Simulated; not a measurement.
# Cl6CdTi, HSE06: a self-consistent calculation at fixed positions

Program: an electronic-structure code (development build), plane waves with its own PAW datasets. The cell is a known structure type with other elements put in, then strained and with its atoms displaced. It was generated, and needn't be a real material.

## Input

Lengths are in Å, energies in eV and positions fractional. Keys for the starting density, mixing and convergence are left out.

```yaml
crystal:
  lattice:
    - [6.74617, 0.029963, -0.12914]
    - [-3.347136, 5.795831, 0.065176]
    - [-3.478397, 1.922574, 6.114398]
  atoms:
    - { symbol: Cl, position: [0.37227, 0.948706, 0.205862] }
    - { symbol: Cl, position: [0.016736, 0.22982, 0.164979] }
    - { symbol: Cl, position: [0.841348, 0.619985, 0.206654] }
    - { symbol: Cl, position: [0.618963, 0.05802, 0.775236] }
    - { symbol: Cl, position: [0.948682, 0.780111, 0.782476] }
    - { symbol: Cl, position: [0.225059, 0.343919, 0.793754] }
    - { symbol: Cd, position: [0.027646, 0.013533, 0.016313] }
    - { symbol: Ti, position: [0.512268, 0.497586, 0.48752] }
kpoints:
  mp_grid: { grid: [2, 2, 2], shift: [0, 0, 0] }
magnetization:
  spin_polarized: false
scf:
  occupations: { method: fermi_dirac }
hamiltonian:
  pseudopotentials: { kind: paw }
  xc: hse06
basis:
  ecutwfc: 420
```

## Result

The hybrid ran on the mesh above. Its free energy and density were then corrected to a 3×3×3 mesh, by adding the change that a PBE run showed between the two meshes.

- Free energy: -17238.5875 eV per cell, -2154.8234 eV per atom (its zero depends on the PAW datasets)
- Valence electrons: 74
- k-points at the start of the run: 8
- Spin: not polarised

Electrons near each atom are the smooth valence density's integral over a sphere (radii in Å: Cl 1.28, Cd 1.40, Ti 1.40). The spheres may overlap, only waves up to 11 Å⁻¹ are summed, and the values aren't ionic charges.

| Atom | Electrons |
|---|---|
| Cl 1 | 6.29 |
| Cl 2 | 6.25 |
| Cl 3 | 6.19 |
| Cl 4 | 6.13 |
| Cl 5 | 6.11 |
| Cl 6 | 6.22 |
| Cd 7 | 19.39 |
| Ti 8 | 9.84 |

Long-wave Fourier components of the smooth valence density, as its integral over the cell times exp(-iG·r), in electrons:

| h k l | d, Å | Re | Im |
|---|---|---|---|
| 0 0 1 | 6.046 | 17.8 | -1.67 |
| 1 -1 -1 | 5.586 | 12.6 | -1.52 |
| 0 1 0 | 5.533 | 13.0 | -2.75 |
| 1 0 0 | 5.519 | 14.6 | -2.10 |
| 1 0 -1 | 4.994 | 28.9 | -1.28 |
| 0 1 1 | 4.894 | 27.9 | -2.70 |
| 1 -1 0 | 4.820 | 24.5 | -3.93 |
| 1 -1 -2 | 3.633 | 23.8 | 0.62 |
| 0 1 -1 | 3.574 | 21.8 | -2.62 |
| 1 0 1 | 3.530 | 24.2 | -6.13 |
| 1 1 0 | 3.372 | 9.85 | -3.51 |
| 2 -1 -1 | 3.371 | 11.1 | -5.10 |
| 1 -2 -1 | 3.346 | 10.9 | 1.44 |
| 1 0 -2 | 3.130 | 3.67 | 3.62 |

This state isn't known to be the ground state.
